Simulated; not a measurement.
# K2V2Se6, r2SCAN: a self-consistent calculation at fixed positions

Program: an electronic-structure code (development build), plane waves with its own PAW datasets. The cell is a known structure type with other elements put in, then strained and with its atoms displaced. It was generated, and needn't be a real material.

## Input

Lengths are in Å, energies in eV and positions fractional. Keys for the starting density, mixing and convergence are left out.

```yaml
crystal:
  lattice:
    - [3.518547, 5.944456, 0.036897]
    - [3.526933, -5.94939, 0.037369]
    - [-0.061541, 0.00023, -5.94652]
  atoms:
    - { symbol: K, position: [0.341382, 0.669829, 0.750546] }
    - { symbol: K, position: [0.669342, 0.342988, 0.244361] }
    - { symbol: V, position: [0.01274, 0.010916, 0.006569] }
    - { symbol: V, position: [0.999419, 0.000779, 0.505533] }
    - { symbol: Se, position: [0.830039, 0.182591, 0.753292] }
    - { symbol: Se, position: [0.17086, 0.819108, 0.243549] }
    - { symbol: Se, position: [0.335243, 0.159137, 0.762314] }
    - { symbol: Se, position: [0.670584, 0.84356, 0.246585] }
    - { symbol: Se, position: [0.158584, 0.322633, 0.260251] }
    - { symbol: Se, position: [0.842796, 0.668659, 0.753033] }
kpoints:
  mp_grid: { grid: [3, 3, 3], shift: [0.5, 0.5, 0.5] }
magnetization:
  spin_polarized: false
scf:
  occupations: { method: fermi_dirac }
  lower_state_search: "off"
hamiltonian:
  pseudopotentials: { kind: paw }
  xc: r2scan
basis:
  ecutwfc: 500
```

## Result

- Free energy: -41796.7425 eV per cell, -4179.6743 eV per atom (its zero depends on the PAW datasets)
- Energy extrapolated to zero smearing: -41796.6552 eV per cell
- Valence electrons: 140
- k-points at the start of the run: 14
- Spin: not polarised

Electrons near each atom are the smooth valence density's integral over a sphere (radii in Å: K 1.40, V 1.40, Se 1.40). The spheres may overlap, only waves up to 11 Å⁻¹ are summed, and the values aren't ionic charges.

| Atom | Electrons |
|---|---|
| K 1 | 7.80 |
| K 2 | 7.80 |
| V 3 | 12.24 |
| V 4 | 12.17 |
| Se 5 | 14.97 |
| Se 6 | 14.97 |
| Se 7 | 15.03 |
| Se 8 | 15.01 |
| Se 9 | 15.07 |
| Se 10 | 15.00 |

Long-wave Fourier components of the smooth valence density, as its integral over the cell times exp(-iG·r), in electrons:

| h k l | d, Å | Re | Im |
|---|---|---|---|
| 0 1 0 | 6.065 | 29.3 | -1.07 |
| 1 0 0 | 6.057 | 30.3 | -0.44 |
| 1 -1 0 | 5.947 | 25.5 | -0.70 |
| 0 0 1 | 5.946 | 1.93 | -0.07 |
| 0 1 -1 | 4.284 | -10.3 | 0.37 |
| 1 0 -1 | 4.282 | 10.3 | 0.04 |
| 0 1 1 | 4.208 | 12.5 | -0.83 |
| 1 0 1 | 4.206 | -11.7 | -1.25 |
| 1 -1 1 | 4.205 | 13.2 | -3.32 |
| 1 -1 -1 | 4.205 | -13.9 | -1.04 |
| 1 1 0 | 3.522 | 5.59 | -2.33 |
| 1 -2 0 | 3.457 | 5.90 | 2.36 |
| 2 -1 0 | 3.453 | 5.62 | -1.19 |
| 1 1 -1 | 3.058 | -0.56 | -1.03 |

This state isn't known to be the ground state.
